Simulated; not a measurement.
# Cs2F2H4O4, r2SCAN: a self-consistent calculation at fixed positions

Program: an electronic-structure code (development build), plane waves with its own PAW datasets. The cell is a known structure type with other elements put in, at an estimated volume. It was generated, and needn't be a real material.

## Input

Lengths are in Å, energies in eV and positions fractional. Keys for the starting density, mixing and convergence are left out.

```yaml
crystal:
  lattice:
    - [3.717367, 3.708268, 0.0]
    - [3.717367, -3.708268, 0.0]
    - [3.223934, 0.0, -6.550457]
  atoms:
    - { symbol: Cs, position: [0.64284, 0.35716, 0.75] }
    - { symbol: Cs, position: [0.35716, 0.64284, 0.25] }
    - { symbol: F, position: [0.17744, 0.82256, 0.75] }
    - { symbol: F, position: [0.82256, 0.17744, 0.25] }
    - { symbol: H, position: [0.947, 0.815, 0.888] }
    - { symbol: H, position: [0.185, 0.053, 0.612] }
    - { symbol: H, position: [0.053, 0.185, 0.112] }
    - { symbol: H, position: [0.815, 0.947, 0.388] }
    - { symbol: O, position: [0.39997, 0.83463, 0.83945] }
    - { symbol: O, position: [0.16537, 0.60003, 0.66055] }
    - { symbol: O, position: [0.60003, 0.16537, 0.16055] }
    - { symbol: O, position: [0.83463, 0.39997, 0.33945] }
kpoints:
  mp_grid: { grid: [4, 4, 3], shift: [0.5, 0.5, 0.0] }
magnetization:
  spin_polarized: false
scf:
  occupations: { method: gaussian, width: 0.0993 }
  lower_state_search: "off"
hamiltonian:
  pseudopotentials: { kind: paw }
  xc: r2scan
basis:
  ecutwfc: 500
```

## Result

- Free energy: -15300.6538 eV per cell, -1275.0545 eV per atom (its zero depends on the PAW datasets)
- Energy extrapolated to zero smearing: -15300.6538 eV per cell
- Valence electrons: 60
- k-points at the start of the run: 16
- Spin: not polarised

Electrons near each atom are the smooth valence density's integral over a sphere (radii in Å: Cs 1.40, F 0.96, H 0.66, O 0.95). The spheres may overlap, only waves up to 11 Å⁻¹ are summed, and the values aren't ionic charges.

| Atom | Electrons |
|---|---|
| Cs 1 | 6.74 |
| Cs 2 | 6.74 |
| F 3 | 6.77 |
| F 4 | 6.77 |
| H 5 | 0.51 |
| H 6 | 0.51 |
| H 7 | 0.51 |
| H 8 | 0.51 |
| O 9 | 5.52 |
| O 10 | 5.52 |
| O 11 | 5.52 |
| O 12 | 5.52 |

Long-wave Fourier components of the smooth valence density, as its integral over the cell times exp(-iG·r), in electrons:

| h k l | d, Å | Re | Im |
|---|---|---|---|
| 1 0 0 | 4.960 | -3.19 | 0.00 |
| 0 1 0 | 4.960 | -3.19 | 0.00 |
| 1 0 1 | 4.781 | 8.85 | 0.00 |
| 0 1 1 | 4.781 | -8.85 | 0.00 |
| 1 -1 0 | 3.708 | -25.2 | 0.00 |
| 0 1 -1 | 3.447 | 22.1 | 0.00 |
| 1 0 -1 | 3.447 | -22.1 | 0.00 |
| 1 1 0 | 3.335 | 20.1 | 0.00 |
| 0 0 2 | 3.275 | -25.5 | 0.00 |
| 0 1 2 | 3.271 | -2.37 | 0.00 |
| 1 0 2 | 3.271 | -2.37 | 0.00 |
| 1 -1 -1 | 3.227 | -9.86 | 0.00 |
| 1 -1 1 | 3.227 | 9.86 | 0.00 |
| 1 1 2 | 3.127 | -3.08 | 0.00 |

This state isn't known to be the ground state.
